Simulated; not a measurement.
# Si2Cr3Cl2O4, a composed functional: a self-consistent calculation at fixed positions

Program: an electronic-structure code (development build), plane waves with its own PAW datasets. The cell is a known structure type with other elements put in, at an estimated volume. It was generated, and needn't be a real material.

## Input

Lengths are in Å, energies in eV and positions fractional. Keys for the starting density, mixing and convergence are left out.

```yaml
crystal:
  lattice:
    - [0.0, 5.0767694, 0.0]
    - [5.0767694, 0.0, 0.0]
    - [2.5383847, 2.5383847, -5.85148266]
  atoms:
    - { symbol: Si, position: [0.362, 0.362, 0.276] }
    - { symbol: Si, position: [0.638, 0.638, 0.724] }
    - { symbol: Cr, position: [0.5, 0.0, 0.0] }
    - { symbol: Cr, position: [0.0, 0.5, 0.0] }
    - { symbol: Cr, position: [0.0, 0.0, 0.0] }
    - { symbol: Cl, position: [0.75, 0.25, 0.5] }
    - { symbol: Cl, position: [0.25, 0.75, 0.5] }
    - { symbol: O, position: [0.25, 0.25, 0.0] }
    - { symbol: O, position: [0.25, 0.75, 0.0] }
    - { symbol: O, position: [0.75, 0.75, 0.0] }
    - { symbol: O, position: [0.75, 0.25, 0.0] }
kpoints:
  mp_grid: { grid: [4, 4, 3], shift: [0.0, 0.0, 0.0] }
magnetization:
  spin_polarized: false
scf:
  occupations: { method: fermi_dirac }
  lower_state_search: "off"
hamiltonian:
  pseudopotentials: { kind: paw }
  xc: { exchange: { slater: 0.42, b88: 0.58 }, correlation: lyp }
basis:
  ecutwfc: 420
```

## Result

- Free energy: -15645.3138 eV per cell, -1422.3013 eV per atom (its zero depends on the PAW datasets)
- Energy extrapolated to zero smearing: -15645.1307 eV per cell
- Valence electrons: 88
- k-points at the start of the run: 17
- Spin: not polarised

Electrons near each atom are the smooth valence density's integral over a sphere (radii in Å: Si 1.40, Cr 1.40, Cl 1.28, O 0.95). The spheres may overlap, only waves up to 11 Å⁻¹ are summed, and the values aren't ionic charges.

| Atom | Electrons |
|---|---|
| Si 1 | 2.73 |
| Si 2 | 2.73 |
| Cr 3 | 15.35 |
| Cr 4 | 15.35 |
| Cr 5 | 15.41 |
| Cl 6 | 6.15 |
| Cl 7 | 6.15 |
| O 8 | 5.91 |
| O 9 | 5.91 |
| O 10 | 5.91 |
| O 11 | 5.91 |

Long-wave Fourier components of the smooth valence density, as its integral over the cell times exp(-iG·r), in electrons:

| h k l | d, Å | Re | Im |
|---|---|---|---|
| 0 0 1 | 5.851 | 46.5 | 0.00 |
| 0 1 0 | 4.657 | 8.79 | 0.00 |
| 0 1 1 | 4.657 | 8.79 | 0.00 |
| 1 0 0 | 4.657 | 8.79 | 0.00 |
| 1 0 1 | 4.657 | 8.79 | 0.00 |
| 1 1 1 | 3.590 | -16.1 | 0.00 |
| 1 -1 0 | 3.590 | -16.1 | 0.00 |
| 0 1 2 | 3.093 | 11.3 | 0.00 |
| 0 1 -1 | 3.093 | 11.3 | 0.00 |
| 1 0 2 | 3.093 | 11.3 | 0.00 |
| 1 0 -1 | 3.093 | 11.3 | 0.00 |
| 1 1 0 | 3.060 | -2.67 | 0.00 |
| 1 1 2 | 3.060 | -2.67 | 0.00 |
| 1 -1 1 | 3.060 | -2.67 | 0.00 |

This state isn't known to be the ground state.
